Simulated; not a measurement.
# Sr2Rh4, a composed functional: a self-consistent calculation at fixed positions

Program: an electronic-structure code (development build), plane waves with its own PAW datasets. The cell is a known structure type with other elements put in, at an estimated volume. It was generated, and needn't be a real material.

## Input

Lengths are in Å, energies in eV and positions fractional. Keys for the starting density, mixing and convergence are left out.

```yaml
crystal:
  lattice:
    - [0.0, 3.90051319, 3.90051319]
    - [3.90051319, 0.0, 3.90051319]
    - [3.90051319, 3.90051319, 0.0]
  atoms:
    - { symbol: Sr, position: [0.0, 0.0, 0.0] }
    - { symbol: Sr, position: [0.25, 0.25, 0.25] }
    - { symbol: Rh, position: [0.625, 0.625, 0.625] }
    - { symbol: Rh, position: [0.125, 0.625, 0.625] }
    - { symbol: Rh, position: [0.625, 0.625, 0.125] }
    - { symbol: Rh, position: [0.625, 0.125, 0.625] }
kpoints:
  mp_grid: { grid: [4, 4, 4], shift: [0.0, 0.0, 0.0] }
magnetization:
  spin_polarized: false
scf:
  occupations: { method: fermi_dirac }
  lower_state_search: "off"
hamiltonian:
  pseudopotentials: { kind: paw }
  xc: { exchange: b88, correlation: lda }
basis:
  ecutwfc: 420
```

## Result

- Free energy: -33084.4456 eV per cell, -5514.0743 eV per atom (its zero depends on the PAW datasets)
- Energy extrapolated to zero smearing: -33084.3354 eV per cell
- Valence electrons: 88
- k-points at the start of the run: 8
- Spin: not polarised

Electrons near each atom are the smooth valence density's integral over a sphere (radii in Å: Sr 1.40, Rh 1.40). The spheres may overlap, only waves up to 11 Å⁻¹ are summed, and the values aren't ionic charges.

| Atom | Electrons |
|---|---|
| Sr 1 | 8.18 |
| Sr 2 | 8.18 |
| Rh 3 | 16.24 |
| Rh 4 | 16.24 |
| Rh 5 | 16.24 |
| Rh 6 | 16.24 |

Long-wave Fourier components of the smooth valence density, as its integral over the cell times exp(-iG·r), in electrons:

| h k l | d, Å | Re | Im |
|---|---|---|---|
| 1 1 1 | 4.504 | -12.7 | -12.7 |
| 0 0 1 | 4.504 | -12.7 | 12.7 |
| 0 1 0 | 4.504 | -12.7 | 12.7 |
| 1 0 0 | 4.504 | -12.7 | 12.7 |
| 0 1 -1 | 2.758 | 8.16 | 0.00 |
| 1 0 -1 | 2.758 | 8.16 | 0.00 |
| 1 1 2 | 2.758 | 8.16 | 0.00 |
| 1 2 1 | 2.758 | 8.16 | 0.00 |
| 1 -1 0 | 2.758 | 8.16 | 0.00 |
| 2 1 1 | 2.758 | 8.16 | 0.00 |
| 0 1 2 | 2.352 | 15.2 | 15.2 |
| 0 2 1 | 2.352 | 15.2 | 15.2 |
| 1 0 2 | 2.352 | 15.2 | 15.2 |
| 1 -1 1 | 2.352 | 15.2 | -15.2 |

This state isn't known to be the ground state.
